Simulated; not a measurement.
# Se2K3NaO8, r2SCAN: a self-consistent calculation at fixed positions

Program: an electronic-structure code (development build), plane waves with its own PAW datasets. The cell is strained, with displaced atoms. It was generated, and needn't be a real material.

## Input

Lengths are in Å, energies in eV and positions fractional. Keys for the starting density, mixing and convergence are left out.

```yaml
crystal:
  lattice:
    - [5.80789, 0.011634, 0.017538]
    - [-2.89387, 5.051829, 0.013997]
    - [0.022426, 0.033615, 7.389443]
  atoms:
    - { symbol: Se, position: [0.32048, 0.672181, 0.270118] }
    - { symbol: Se, position: [0.665312, 0.325768, 0.753996] }
    - { symbol: K, position: [0.341995, 0.673974, 0.826349] }
    - { symbol: K, position: [0.701836, 0.350759, 0.176105] }
    - { symbol: K, position: [0.0093, 0.031456, 0.475954] }
    - { symbol: Na, position: [0.991146, 0.004151, 0.012797] }
    - { symbol: O, position: [0.31061, 0.658854, 0.488013] }
    - { symbol: O, position: [0.669732, 0.313637, 0.496532] }
    - { symbol: O, position: [0.171069, 0.355335, 0.223778] }
    - { symbol: O, position: [0.609874, 0.779008, 0.216425] }
    - { symbol: O, position: [0.152219, 0.794531, 0.209637] }
    - { symbol: O, position: [0.369226, 0.185887, 0.830326] }
    - { symbol: O, position: [0.801062, 0.624354, 0.819393] }
    - { symbol: O, position: [0.796349, 0.169972, 0.830062] }
kpoints:
  mp_grid: { grid: [4, 4, 3], shift: [0.0, 0.5, 0.5] }
magnetization:
  spin_polarized: false
scf:
  occupations: { method: gaussian, width: 0.0317 }
  lower_state_search: "off"
hamiltonian:
  pseudopotentials: { kind: paw }
  xc: r2scan
basis:
  ecutwfc: 500
```

## Result

- Free energy: -21618.8356 eV per cell, -1544.2025 eV per atom (its zero depends on the PAW datasets)
- Energy extrapolated to zero smearing: -21618.8356 eV per cell
- Valence electrons: 116
- k-points at the start of the run: 24
- Spin: not polarised

Electrons near each atom are the smooth valence density's integral over a sphere (radii in Å: Se 1.40, K 1.40, Na 1.40, O 0.95). The spheres may overlap, only waves up to 11 Å⁻¹ are summed, and the values aren't ionic charges.

| Atom | Electrons |
|---|---|
| Se 1 | 19.60 |
| Se 2 | 18.55 |
| K 3 | 7.86 |
| K 4 | 7.91 |
| K 5 | 7.84 |
| Na 6 | 8.38 |
| O 7 | 5.88 |
| O 8 | 5.55 |
| O 9 | 5.87 |
| O 10 | 6.01 |
| O 11 | 6.00 |
| O 12 | 5.90 |
| O 13 | 5.89 |
| O 14 | 5.97 |

Long-wave Fourier components of the smooth valence density, as its integral over the cell times exp(-iG·r), in electrons:

| h k l | d, Å | Re | Im |
|---|---|---|---|
| 0 0 1 | 7.389 | 6.10 | -4.00 |
| 0 1 0 | 5.058 | -10.2 | -1.25 |
| 1 0 0 | 5.045 | -7.16 | 0.58 |
| 1 -1 0 | 5.028 | -12.2 | 1.19 |
| 0 1 1 | 4.191 | 27.3 | -0.10 |
| 1 0 1 | 4.186 | -19.2 | -1.01 |
| 1 -1 1 | 4.158 | 27.2 | -4.07 |
| 0 1 -1 | 4.156 | -18.5 | -2.40 |
| 1 -1 -1 | 4.155 | -16.3 | -2.88 |
| 1 0 -1 | 4.148 | 26.5 | 10.1 |
| 0 0 2 | 3.695 | -29.4 | 11.4 |
| 0 1 2 | 2.996 | 18.8 | -3.64 |
| 1 0 2 | 2.995 | 22.3 | -2.71 |
| 1 -1 2 | 2.978 | 14.9 | -0.71 |

This state isn't known to be the ground state.
